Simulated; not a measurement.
# Br5Au2Rb2, PBE: a self-consistent calculation at fixed positions

Program: an electronic-structure code (development build), plane waves with its own PAW datasets. The cell is a crystal's, with a point defect. It was generated, and needn't be a real material.

## Input

Lengths are in Å, energies in eV and positions fractional. Keys for the starting density, mixing and convergence are left out.

```yaml
crystal:
  lattice:
    - [0.052075, 7.176294, -0.026794]
    - [3.113632, -3.58571, 5.506949]
    - [5.238683, 3.646966, -5.453435]
  atoms:
    - { symbol: Br, position: [0.730256, 0.80122, 0.37348] }
    - { symbol: Au, position: [0.000307, 0.980972, 0.999585] }
    - { symbol: Rb, position: [0.768158, 0.287268, 0.746239] }
    - { symbol: Rb, position: [0.230403, 0.72468, 0.262507] }
    - { symbol: Au, position: [0.489488, 0.473243, 0.515468] }
    - { symbol: Br, position: [0.305771, 0.281742, 0.155943] }
    - { symbol: Br, position: [0.202423, 0.752971, 0.826509] }
    - { symbol: Br, position: [0.717049, 0.741448, 0.845896] }
    - { symbol: Br, position: [0.819393, 0.257212, 0.15217] }
kpoints:
  mp_grid: { grid: [3, 3, 3], shift: [0.5, 0.5, 0.0] }
magnetization:
  spin_polarized: false
scf:
  occupations: { method: fermi_dirac }
  lower_state_search: "off"
hamiltonian:
  pseudopotentials: { kind: paw }
  xc: pbe
basis:
  ecutwfc: 420
```

## Result

- Free energy: -46755.1190 eV per cell, -5195.0132 eV per atom (its zero depends on the PAW datasets)
- Energy extrapolated to zero smearing: -46755.0740 eV per cell
- Valence electrons: 91
- k-points at the start of the run: 14
- Spin: not polarised

Electrons near each atom are the smooth valence density's integral over a sphere (radii in Å: Br 1.40, Au 1.40, Rb 1.40). The spheres may overlap, only waves up to 11 Å⁻¹ are summed, and the values aren't ionic charges.

| Atom | Electrons |
|---|---|
| Br 1 | 6.05 |
| Au 2 | 18.01 |
| Rb 3 | 7.45 |
| Rb 4 | 7.45 |
| Au 5 | 17.62 |
| Br 6 | 6.06 |
| Br 7 | 6.21 |
| Br 8 | 6.16 |
| Br 9 | 6.09 |

Long-wave Fourier components of the smooth valence density, as its integral over the cell times exp(-iG·r), in electrons:

| h k l | d, Å | Re | Im |
|---|---|---|---|
| 0 0 1 | 7.224 | 8.13 | -2.27 |
| 0 1 0 | 6.068 | -2.58 | 4.85 |
| 1 -1 1 | 6.022 | 2.75 | -4.17 |
| 1 0 0 | 5.980 | 1.81 | 4.52 |
| 0 1 -1 | 5.473 | 30.9 | 2.39 |
| 1 0 1 | 5.439 | 23.5 | -2.76 |
| 1 -1 0 | 5.370 | 24.0 | -1.41 |
| 1 -1 2 | 4.124 | 39.5 | -1.38 |
| 0 1 1 | 4.108 | 26.5 | -1.58 |
| 1 0 -1 | 4.067 | 37.2 | -0.49 |
| 1 1 0 | 3.638 | 32.4 | 5.52 |
| 1 -2 1 | 3.635 | 30.3 | -7.57 |
| 0 0 2 | 3.612 | 10.1 | 1.41 |
| 2 -1 1 | 3.588 | 25.4 | -3.12 |

This state isn't known to be the ground state.
